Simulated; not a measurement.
# Lu6Sb2Ta, a composed functional: a self-consistent calculation at fixed positions

Program: an electronic-structure code (development build), plane waves with its own PAW datasets. The cell is a known structure type with other elements put in, at an estimated volume. It was generated, and needn't be a real material.

## Input

Lengths are in Å, energies in eV and positions fractional. Keys for the starting density, mixing and convergence are left out.

```yaml
crystal:
  lattice:
    - [8.1173, 0.0, 0.0]
    - [-4.05865, 7.02979, 0.0]
    - [0.0, 0.0, 4.181237]
  atoms:
    - { symbol: Lu, position: [0.608, 0.0, 0.5] }
    - { symbol: Lu, position: [0.392, 0.392, 0.5] }
    - { symbol: Lu, position: [0.0, 0.608, 0.5] }
    - { symbol: Sb, position: [0.3333, 0.6667, 0.0] }
    - { symbol: Sb, position: [0.6667, 0.3333, 0.0] }
    - { symbol: Lu, position: [0.236, 0.0, 0.0] }
    - { symbol: Lu, position: [0.764, 0.764, 0.0] }
    - { symbol: Lu, position: [0.0, 0.236, 0.0] }
    - { symbol: Ta, position: [0.0, 0.0, 0.5] }
kpoints:
  mp_grid: { grid: [3, 3, 4], shift: [0.0, 0.0, 0.0] }
magnetization:
  spin_polarized: false
scf:
  occupations: { method: fermi_dirac }
  lower_state_search: "off"
hamiltonian:
  pseudopotentials: { kind: paw }
  xc: { exchange: r2scan, correlation: pbe }
basis:
  ecutwfc: 500
```

## Result

- Free energy: -111393.1953 eV per cell, -12377.0217 eV per atom (its zero depends on the PAW datasets)
- Energy extrapolated to zero smearing: -111393.1106 eV per cell
- Valence electrons: 193
- k-points at the start of the run: 12
- Spin: not polarised

Electrons near each atom are the smooth valence density's integral over a sphere (radii in Å: Lu 1.40, Sb 1.40, Ta 1.40). The spheres may overlap, only waves up to 11 Å⁻¹ are summed, and the values aren't ionic charges.

| Atom | Electrons |
|---|---|
| Lu 1 | 22.74 |
| Lu 2 | 22.74 |
| Lu 3 | 22.74 |
| Sb 4 | 13.28 |
| Sb 5 | 13.28 |
| Lu 6 | 22.97 |
| Lu 7 | 22.97 |
| Lu 8 | 22.97 |
| Ta 9 | 11.37 |

Long-wave Fourier components of the smooth valence density, as its integral over the cell times exp(-iG·r), in electrons:

| h k l | d, Å | Re | Im |
|---|---|---|---|
| 0 1 0 | 7.030 | 12.4 | 0.00 |
| 1 0 0 | 7.030 | 12.4 | 0.00 |
| 1 -1 0 | 7.030 | 12.4 | 0.00 |
| 0 0 1 | 4.181 | 13.3 | 0.00 |
| 1 1 0 | 4.059 | -11.9 | 8.16 |
| 1 -2 0 | 4.059 | -11.9 | 8.16 |
| 2 -1 0 | 4.059 | -11.9 | -8.16 |
| 0 1 1 | 3.594 | 14.5 | 0.00 |
| 0 1 -1 | 3.594 | 14.5 | 0.00 |
| 1 0 1 | 3.594 | 14.5 | 0.00 |
| 1 0 -1 | 3.594 | 14.5 | 0.00 |
| 1 -1 1 | 3.594 | 14.5 | 0.00 |
| 1 -1 -1 | 3.594 | 14.5 | 0.00 |
| 0 2 0 | 3.515 | 5.86 | 0.00 |

This state isn't known to be the ground state.
